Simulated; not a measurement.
# Ba2CuBrO2, PBE with spin-orbit coupling: a self-consistent calculation at fixed positions

Program: an electronic-structure code (development build), plane waves with its own PAW datasets. The cell is strained, with displaced atoms. It was generated, and needn't be a real material.

## Input

Lengths are in Å, energies in eV and positions fractional. Keys for the starting density, mixing and convergence are left out.

```yaml
crystal:
  lattice:
    - [4.37252, 0.165895, 0.030085]
    - [-2.042591, 3.640929, -0.005021]
    - [-2.06946, 1.18485, 9.844916]
  atoms:
    - { symbol: Ba, position: [0.769475, 0.252753, 0.240496] }
    - { symbol: Ba, position: [0.281009, 0.761725, 0.751179] }
    - { symbol: Cu, position: [0.523889, 0.500102, 0.502178], spin: 1, spin_axis: [-0.2043, 0.11697, 0.9719] }
    - { symbol: Br, position: [0.0177, 0.000792, 0.001288] }
    - { symbol: O, position: [0.425694, 0.567331, 0.31289] }
    - { symbol: O, position: [0.528695, 0.42991, 0.687853] }
kpoints:
  mp_grid: { grid: [5, 5, 2], shift: [0.5, 0.0, 0.5] }
magnetization:
  noncollinear: true
  spin_orbit: true
scf:
  occupations: { method: fermi_dirac }
hamiltonian:
  pseudopotentials: { kind: paw_fr }
  xc: pbe
basis:
  ecutwfc: 420
```

## Result

- Free energy: -22459.7469 eV per cell, -3743.2912 eV per atom (its zero depends on the PAW datasets)
- Energy extrapolated to zero smearing: -22459.7469 eV per cell
- Valence electrons: 58
- k-points at the start of the run: 50
- Spin: spinor wavefunctions, with every site's spin moment under 0.01 μB

Electrons near each atom are the smooth valence density's integral over a sphere (radii in Å: Ba 1.40, Cu 1.40, Br 1.40, O 0.95). The spheres may overlap, only waves up to 11 Å⁻¹ are summed, and the values aren't ionic charges.

| Atom | Electrons |
|---|---|
| Ba 1 | 7.39 |
| Ba 2 | 7.44 |
| Cu 3 | 18.92 |
| Br 4 | 6.12 |
| O 5 | 5.62 |
| O 6 | 5.67 |

Long-wave Fourier components of the smooth valence density, as its integral over the cell times exp(-iG·r), in electrons:

| h k l | d, Å | Re | Im |
|---|---|---|---|
| 0 0 1 | 9.856 | -15.9 | 0.22 |
| 0 0 2 | 4.928 | 1.48 | -1.16 |
| 1 0 0 | 3.868 | -21.8 | 0.54 |
| 1 0 -1 | 3.752 | 16.9 | 0.17 |
| 0 1 0 | 3.685 | -20.8 | -0.09 |
| 1 -1 -1 | 3.611 | -21.1 | 0.52 |
| 0 1 1 | 3.608 | 17.7 | -0.05 |
| 1 -1 0 | 3.544 | 17.4 | -0.74 |
| 1 0 1 | 3.466 | 28.2 | -3.98 |
| 0 1 -1 | 3.314 | 26.3 | -0.38 |
| 0 0 3 | 3.285 | -3.60 | 0.40 |
| 1 -1 -2 | 3.256 | 25.8 | -3.45 |
| 1 0 -2 | 3.231 | -7.59 | 2.24 |
| 0 1 2 | 3.153 | -9.08 | 0.36 |

This state isn't known to be the ground state.
